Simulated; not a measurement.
# Sn2Br2S2, PBE: a self-consistent calculation at fixed positions

Program: an electronic-structure code (development build), plane waves with its own PAW datasets. The cell is a known structure type with other elements put in, then strained and with its atoms displaced. It was generated, and needn't be a real material.

## Input

Lengths are in Å, energies in eV and positions fractional. Keys for the starting density, mixing and convergence are left out.

```yaml
crystal:
  lattice:
    - [-0.004157, 4.081033, 0.076207]
    - [4.08088, -0.004157, 0.012895]
    - [2.010322, 1.872729, -8.751332]
  atoms:
    - { symbol: Sn, position: [0.516195, 0.984427, 0.968359] }
    - { symbol: Sn, position: [0.987371, 0.445554, 0.020192] }
    - { symbol: Br, position: [0.154089, 0.148074, 0.701211] }
    - { symbol: Br, position: [0.84555, 0.861697, 0.294804] }
    - { symbol: S, position: [0.277806, 0.312431, 0.33992] }
    - { symbol: S, position: [0.668947, 0.75291, 0.631806] }
kpoints:
  mp_grid: { grid: [5, 5, 2], shift: [0.5, 0.0, 0.5] }
magnetization:
  spin_polarized: false
scf:
  occupations: { method: gaussian, width: 0.0485 }
  lower_state_search: "off"
hamiltonian:
  pseudopotentials: { kind: paw }
  xc: pbe
basis:
  ecutwfc: 420
```

## Result

- Free energy: -19415.1698 eV per cell, -3235.8616 eV per atom (its zero depends on the PAW datasets)
- Energy extrapolated to zero smearing: -19415.1676 eV per cell
- Valence electrons: 54
- k-points at the start of the run: 25
- Spin: not polarised

Electrons near each atom are the smooth valence density's integral over a sphere (radii in Å: Sn 1.40, Br 1.40, S 1.32). The spheres may overlap, only waves up to 11 Å⁻¹ are summed, and the values aren't ionic charges.

| Atom | Electrons |
|---|---|
| Sn 1 | 12.18 |
| Sn 2 | 12.17 |
| Br 3 | 5.90 |
| Br 4 | 5.90 |
| S 5 | 4.95 |
| S 6 | 4.93 |

Long-wave Fourier components of the smooth valence density, as its integral over the cell times exp(-iG·r), in electrons:

| h k l | d, Å | Re | Im |
|---|---|---|---|
| 0 0 1 | 8.791 | 15.2 | 0.28 |
| 0 0 2 | 4.396 | 10.2 | 0.86 |
| 1 0 0 | 4.007 | 2.22 | 1.36 |
| 0 1 0 | 3.981 | 4.26 | -2.24 |
| 0 1 1 | 3.970 | -0.42 | 1.28 |
| 1 0 1 | 3.941 | 1.25 | -2.35 |
| 1 0 -1 | 3.408 | -0.39 | 4.97 |
| 0 1 -1 | 3.359 | -0.07 | -6.15 |
| 0 1 2 | 3.339 | -1.28 | 3.28 |
| 1 0 2 | 3.291 | -0.21 | -2.22 |
| 0 0 3 | 2.930 | 22.5 | 2.86 |
| 1 -1 0 | 2.888 | -5.46 | 5.49 |
| 1 1 1 | 2.882 | -5.37 | -3.61 |
| 1 1 0 | 2.764 | -19.4 | -2.82 |

This state isn't known to be the ground state.
